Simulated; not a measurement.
# Au6P2Hg2, BLYP with spin-orbit coupling: a self-consistent calculation at fixed positions

Program: an electronic-structure code (development build), plane waves with its own PAW datasets. The cell is a known structure type with other elements put in, at an estimated volume. It was generated, and needn't be a real material.

## Input

Lengths are in Å, energies in eV and positions fractional. Keys for the starting density, mixing and convergence are left out.

```yaml
crystal:
  lattice:
    - [6.139622, 0.0, 0.0]
    - [-2.995383, 5.370598, 0.0]
    - [-1.892461, -1.922255, 6.45711]
  atoms:
    - { symbol: Au, position: [0.0761, 0.3345, 0.1901] }
    - { symbol: Au, position: [0.9239, 0.6655, 0.8099] }
    - { symbol: Au, position: [0.2883, 0.2543, 0.7368] }
    - { symbol: Au, position: [0.7117, 0.7457, 0.2632] }
    - { symbol: Au, position: [0.5024, 0.1401, 0.2804] }
    - { symbol: Au, position: [0.4976, 0.8599, 0.7196] }
    - { symbol: P, position: [0.4546, 0.4375, 0.3312] }
    - { symbol: P, position: [0.5454, 0.5625, 0.6688] }
    - { symbol: Hg, position: [0.8822, 0.2511, 0.661] }
    - { symbol: Hg, position: [0.1178, 0.7489, 0.339] }
kpoints:
  mp_grid: { grid: [4, 4, 3], shift: [0.0, 0.0, 0.5] }
magnetization:
  noncollinear: true
  spin_orbit: true
scf:
  occupations: { method: fermi_dirac }
hamiltonian:
  pseudopotentials: { kind: paw_fr }
  xc: blyp
basis:
  ecutwfc: 420
```

## Result

- Free energy: -108556.4405 eV per cell, -10855.6440 eV per atom (its zero depends on the PAW datasets)
- Energy extrapolated to zero smearing: -108556.3816 eV per cell
- Valence electrons: 164
- k-points at the start of the run: 26
- Spin: spinor wavefunctions, with every site's spin moment under 0.01 μB

Electrons near each atom are the smooth valence density's integral over a sphere (radii in Å: Au 1.40, P 1.39, Hg 1.40). The spheres may overlap, only waves up to 11 Å⁻¹ are summed, and the values aren't ionic charges.

| Atom | Electrons |
|---|---|
| Au 1 | 18.19 |
| Au 2 | 18.19 |
| Au 3 | 18.26 |
| Au 4 | 18.26 |
| Au 5 | 18.20 |
| Au 6 | 18.20 |
| P 7 | 7.21 |
| P 8 | 7.21 |
| Hg 9 | 18.93 |
| Hg 10 | 18.93 |

Long-wave Fourier components of the smooth valence density, as its integral over the cell times exp(-iG·r), in electrons:

| h k l | d, Å | Re | Im |
|---|---|---|---|
| 0 0 1 | 6.457 | -19.6 | 0.00 |
| 1 -1 0 | 5.271 | -6.99 | 0.00 |
| 0 1 0 | 5.147 | -3.47 | 0.00 |
| 1 0 0 | 4.977 | 6.92 | 0.00 |
| 1 0 -1 | 4.927 | 10.2 | 0.00 |
| 0 1 -1 | 4.737 | -14.4 | 0.00 |
| 1 -1 -1 | 4.304 | 17.5 | 0.00 |
| 1 -1 1 | 3.893 | 0.73 | 0.00 |
| 0 1 1 | 3.560 | 1.43 | 0.00 |
| 1 0 1 | 3.380 | 2.46 | 0.00 |
| 1 0 -2 | 3.334 | 1.37 | 0.00 |
| 0 0 2 | 3.229 | -79.3 | 0.00 |
| 0 1 -2 | 3.173 | 31.0 | 0.00 |
| 1 1 -1 | 3.103 | -31.6 | 0.00 |

This state isn't known to be the ground state.
